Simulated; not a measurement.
# HfOs, PBE: a self-consistent calculation at fixed positions

Program: an electronic-structure code (development build), plane waves with its own PAW datasets. The cell is a known structure type with other elements put in, at an estimated volume. It was generated, and needn't be a real material.

## Input

Lengths are in Å, energies in eV and positions fractional. Keys for the starting density, mixing and convergence are left out.

```yaml
crystal:
  lattice:
    - [0.0, 2.453959, 2.453959]
    - [2.453959, 0.0, 2.453959]
    - [2.453959, 2.453959, 0.0]
  atoms:
    - { symbol: Hf, position: [0.0, 0.0, 0.0] }
    - { symbol: Os, position: [0.5, 0.5, 0.5] }
kpoints:
  mp_grid: { grid: [6, 6, 6], shift: [0.0, 0.0, 0.0] }
magnetization:
  spin_polarized: false
scf:
  occupations: { method: fermi_dirac }
  lower_state_search: "off"
hamiltonian:
  pseudopotentials: { kind: paw }
  xc: pbe
basis:
  ecutwfc: 420
```

## Result

- Free energy: -27103.2199 eV per cell, -13551.6099 eV per atom (its zero depends on the PAW datasets)
- Energy extrapolated to zero smearing: -27103.1993 eV per cell
- Valence electrons: 42
- k-points at the start of the run: 16
- Spin: not polarised

Electrons near each atom are the smooth valence density's integral over a sphere (radii in Å: Hf 1.40, Os 1.40). The spheres may overlap, only waves up to 11 Å⁻¹ are summed, and the values aren't ionic charges.

| Atom | Electrons |
|---|---|
| Hf 1 | 25.11 |
| Os 2 | 15.76 |

Long-wave Fourier components of the smooth valence density, as its integral over the cell times exp(-iG·r), in electrons:

| h k l | d, Å | Re | Im |
|---|---|---|---|
| 0 0 1 | 2.834 | 8.16 | 0.00 |
| 0 1 0 | 2.834 | 8.16 | 0.00 |
| 1 0 0 | 2.834 | 8.16 | 0.00 |
| 1 1 1 | 2.834 | 8.16 | 0.00 |
| 0 1 1 | 2.454 | 22.2 | 0.00 |
| 1 0 1 | 2.454 | 22.2 | 0.00 |
| 1 1 0 | 2.454 | 22.2 | 0.00 |
| 1 2 1 | 1.735 | 13.8 | 0.00 |
| 2 1 1 | 1.735 | 13.8 | 0.00 |
| 0 1 -1 | 1.735 | 13.8 | 0.00 |
| 1 0 -1 | 1.735 | 13.8 | 0.00 |
| 1 1 2 | 1.735 | 13.8 | 0.00 |
| 1 -1 0 | 1.735 | 13.8 | 0.00 |
| 0 1 2 | 1.480 | 5.16 | 0.00 |

This state isn't known to be the ground state.
